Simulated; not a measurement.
# ScAs2, a composed functional: a self-consistent calculation at fixed positions

Program: an electronic-structure code (development build), plane waves with its own PAW datasets. The cell is a known structure type with other elements put in, at an estimated volume. It was generated, and needn't be a real material.

## Input

Lengths are in Å, energies in eV and positions fractional. Keys for the starting density, mixing and convergence are left out.

```yaml
crystal:
  lattice:
    - [1.945342, 3.369429, 0.0]
    - [-1.945342, 3.369429, 0.0]
    - [0.0, 0.0, 4.113921]
  atoms:
    - { symbol: Sc, position: [0.0, 0.0, 0.0] }
    - { symbol: As, position: [0.3333, 0.3334, 0.5] }
    - { symbol: As, position: [0.6666, 0.6667, 0.5] }
kpoints:
  mp_grid: { grid: [5, 5, 5], shift: [0.0, 0.0, 0.5] }
magnetization:
  spin_polarized: false
scf:
  occupations: { method: cold, width: 0.0152 }
  lower_state_search: "off"
hamiltonian:
  pseudopotentials: { kind: paw }
  xc: { exchange: b88, correlation: pbe }
basis:
  ecutwfc: 420
```

## Result

- Free energy: -11873.3416 eV per cell, -3957.7805 eV per atom (its zero depends on the PAW datasets)
- Energy extrapolated to zero smearing: -11873.3416 eV per cell
- Valence electrons: 41
- k-points at the start of the run: 27
- Spin: not polarised

Electrons near each atom are the smooth valence density's integral over a sphere (radii in Å: Sc 1.40, As 1.40). The spheres may overlap, only waves up to 11 Å⁻¹ are summed, and the values aren't ionic charges.

| Atom | Electrons |
|---|---|
| Sc 1 | 9.50 |
| As 2 | 14.74 |
| As 3 | 14.74 |

Long-wave Fourier components of the smooth valence density, as its integral over the cell times exp(-iG·r), in electrons:

| h k l | d, Å | Re | Im |
|---|---|---|---|
| 0 0 1 | 4.114 | -16.0 | 0.00 |
| 1 0 0 | 3.369 | -3.87 | 0.00 |
| 0 1 0 | 3.369 | -3.87 | 0.00 |
| 1 1 0 | 3.369 | -3.87 | 0.00 |
| 1 0 1 | 2.607 | 14.6 | 0.00 |
| 1 0 -1 | 2.607 | 14.6 | 0.00 |
| 0 1 1 | 2.607 | 14.6 | 0.00 |
| 0 1 -1 | 2.607 | 14.6 | 0.00 |
| 1 1 1 | 2.607 | 14.6 | 0.00 |
| 1 1 -1 | 2.607 | 14.6 | 0.00 |
| 0 0 2 | 2.057 | 18.9 | 0.00 |
| 1 -1 0 | 1.945 | 17.9 | 0.01 |
| 2 1 0 | 1.945 | 17.9 | 0.00 |
| 1 2 0 | 1.945 | 17.9 | 0.00 |

This state isn't known to be the ground state.
